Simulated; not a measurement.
# S4C4N4Ag4, r2SCAN: a self-consistent calculation at fixed positions

Program: an electronic-structure code (development build), plane waves with its own PAW datasets. The cell matches entry 2300528 of the Crystallography Open Database, at 1.006 times its volume per atom.

## Input

Lengths are in Å, energies in eV and positions fractional. Keys for the starting density, mixing and convergence are left out.

```yaml
crystal:
  lattice:
    - [4.091232, 0.0, 0.0]
    - [0.0, 7.057199, 0.0]
    - [0.0, 0.0, 11.241618]
  atoms:
    - { symbol: S, position: [0.0, 0.525, 0.239] }
    - { symbol: S, position: [0.5, 0.975, 0.739] }
    - { symbol: S, position: [0.0, 0.475, 0.761] }
    - { symbol: S, position: [0.5, 0.025, 0.261] }
    - { symbol: C, position: [0.0, 0.656, 0.106] }
    - { symbol: C, position: [0.5, 0.844, 0.606] }
    - { symbol: C, position: [0.0, 0.344, 0.894] }
    - { symbol: C, position: [0.5, 0.156, 0.394] }
    - { symbol: "N", position: [0.0, 0.758, 0.029] }
    - { symbol: "N", position: [0.5, 0.742, 0.529] }
    - { symbol: "N", position: [0.0, 0.242, 0.971] }
    - { symbol: "N", position: [0.5, 0.258, 0.471] }
    - { symbol: Ag, position: [0.0, 0.1718, 0.1434] }
    - { symbol: Ag, position: [0.5, 0.3282, 0.6434] }
    - { symbol: Ag, position: [0.0, 0.8282, 0.8566] }
    - { symbol: Ag, position: [0.5, 0.6718, 0.3566] }
kpoints:
  mp_grid: { grid: [5, 3, 2], shift: [0.0, 0.5, 0.0] }
magnetization:
  spin_polarized: false
scf:
  occupations: { method: fermi_dirac }
  lower_state_search: "off"
hamiltonian:
  pseudopotentials: { kind: paw }
  xc: r2scan
basis:
  ecutwfc: 500
```

## Result

- Free energy: -36579.7613 eV per cell, -2286.2351 eV per atom (its zero depends on the PAW datasets)
- Energy extrapolated to zero smearing: -36579.7613 eV per cell
- Valence electrons: 136
- k-points at the start of the run: 12
- Spin: not polarised

Electrons near each atom are the smooth valence density's integral over a sphere (radii in Å: S 1.32, C 1.06, N 1.02, Ag 1.40). The spheres may overlap, only waves up to 11 Å⁻¹ are summed, and the values aren't ionic charges.

| Atom | Electrons |
|---|---|
| S 1 | 5.50 |
| S 2 | 5.50 |
| S 3 | 5.50 |
| S 4 | 5.50 |
| C 5 | 4.87 |
| C 6 | 4.87 |
| C 7 | 4.87 |
| C 8 | 4.87 |
| N 9 | 5.50 |
| N 10 | 5.50 |
| N 11 | 5.50 |
| N 12 | 5.50 |
| Ag 13 | 18.12 |
| Ag 14 | 18.12 |
| Ag 15 | 18.12 |
| Ag 16 | 18.12 |

Long-wave Fourier components of the smooth valence density, as the integral over the cell of the density times exp(-iG·r), in electrons:

| h k l | d, Å | Re | Im |
|---|---|---|---|
| 0 1 1 | 5.977 | 13.5 | 0.00 |
| 0 1 -1 | 5.977 | 13.5 | 0.00 |
| 0 0 2 | 5.621 | -14.1 | 0.00 |
| 0 1 2 | 4.397 | -37.4 | 0.00 |
| 0 1 -2 | 4.397 | 37.4 | 0.00 |
| 1 0 1 | 3.845 | 61.5 | 0.00 |
| 1 0 -1 | 3.845 | 61.5 | 0.00 |
| 1 1 0 | 3.539 | 8.86 | 0.00 |
| 1 -1 0 | 3.539 | 8.86 | 0.00 |
| 0 2 0 | 3.529 | -37.7 | 0.00 |
| 1 1 1 | 3.376 | -28.0 | 0.00 |
| 1 1 -1 | 3.376 | 28.0 | 0.00 |
| 1 -1 1 | 3.376 | 28.0 | 0.00 |
| 1 -1 -1 | 3.376 | -28.0 | 0.00 |

This state isn't known to be the ground state.
